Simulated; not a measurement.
# C6Si6, a composed functional: a self-consistent calculation at fixed positions

Program: an electronic-structure code (development build), plane waves with its own PAW datasets. The cell is strained, with displaced atoms. It was generated, and needn't be a real material.

## Input

Lengths are in Å, energies in eV and positions fractional. Keys for the starting density, mixing and convergence are left out.

```yaml
crystal:
  lattice:
    - [3.147194, 0.013816, -0.021369]
    - [-1.561632, 2.678376, 0.00513]
    - [-0.104738, -0.031438, 15.118751]
  atoms:
    - { symbol: C, position: [0.057474, 0.066753, 0.005466] }
    - { symbol: C, position: [0.993997, 0.974252, 0.501166] }
    - { symbol: C, position: [0.39397, 0.713214, 0.159107] }
    - { symbol: C, position: [0.588738, 0.351788, 0.66949] }
    - { symbol: C, position: [0.346324, 0.646228, 0.838129] }
    - { symbol: C, position: [0.669277, 0.315065, 0.331123] }
    - { symbol: Si, position: [0.0129, 0.039144, 0.124686] }
    - { symbol: Si, position: [0.036323, 0.994779, 0.63326] }
    - { symbol: Si, position: [0.321225, 0.660404, 0.289885] }
    - { symbol: Si, position: [0.650419, 0.301218, 0.789824] }
    - { symbol: Si, position: [0.36597, 0.67964, 0.956782] }
    - { symbol: Si, position: [0.648145, 0.285405, 0.462863] }
kpoints:
  mp_grid: { grid: [7, 7, 2], shift: [0.5, 0.0, 0.5] }
magnetization:
  spin_polarized: false
scf:
  occupations: { method: methfessel_paxton, width: 0.0567 }
  lower_state_search: "off"
hamiltonian:
  pseudopotentials: { kind: paw }
  xc: { exchange: r2scan, correlation: pbe }
total_charge: -1
basis:
  ecutwfc: 500
```

## Result

- Free energy: -5335.4431 eV per cell, -444.6203 eV per atom (its zero depends on the PAW datasets)
- Energy extrapolated to zero smearing: -5335.4430 eV per cell
- Valence electrons: 49
- k-points at the start of the run: 49
- Spin: not polarised

Electrons near each atom are the smooth valence density's integral over a sphere (radii in Å: C 1.06, Si 1.40). The spheres may overlap, only waves up to 11 Å⁻¹ are summed, and the values aren't ionic charges.

| Atom | Electrons |
|---|---|
| C 1 | 4.30 |
| C 2 | 4.24 |
| C 3 | 4.30 |
| C 4 | 4.46 |
| C 5 | 4.29 |
| C 6 | 4.21 |
| Si 7 | 4.80 |
| Si 8 | 4.71 |
| Si 9 | 4.39 |
| Si 10 | 4.46 |
| Si 11 | 4.53 |
| Si 12 | 4.40 |

Long-wave Fourier components of the smooth valence density, as its integral over the cell times exp(-iG·r), in electrons:

| h k l | d, Å | Re | Im |
|---|---|---|---|
| 0 0 1 | 15.118 | 0.49 | 0.21 |
| 0 0 2 | 7.559 | -0.05 | -0.57 |
| 0 0 3 | 5.039 | 0.13 | -0.60 |
| 0 0 4 | 3.779 | -0.21 | -0.28 |
| 0 0 5 | 3.023 | -1.67 | -0.39 |
| 1 0 0 | 2.726 | -2.00 | -1.13 |
| 1 -1 0 | 2.705 | 1.60 | 0.11 |
| 1 0 -1 | 2.689 | -0.54 | -4.35 |
| 0 1 0 | 2.685 | 0.53 | -0.78 |
| 1 0 1 | 2.676 | -0.07 | -5.35 |
| 1 -1 -1 | 2.667 | -1.41 | 4.12 |
| 1 -1 1 | 2.658 | 1.29 | 7.10 |
| 0 1 -1 | 2.646 | -0.95 | 4.52 |
| 0 1 1 | 2.642 | 0.71 | 2.44 |

This state isn't known to be the ground state.
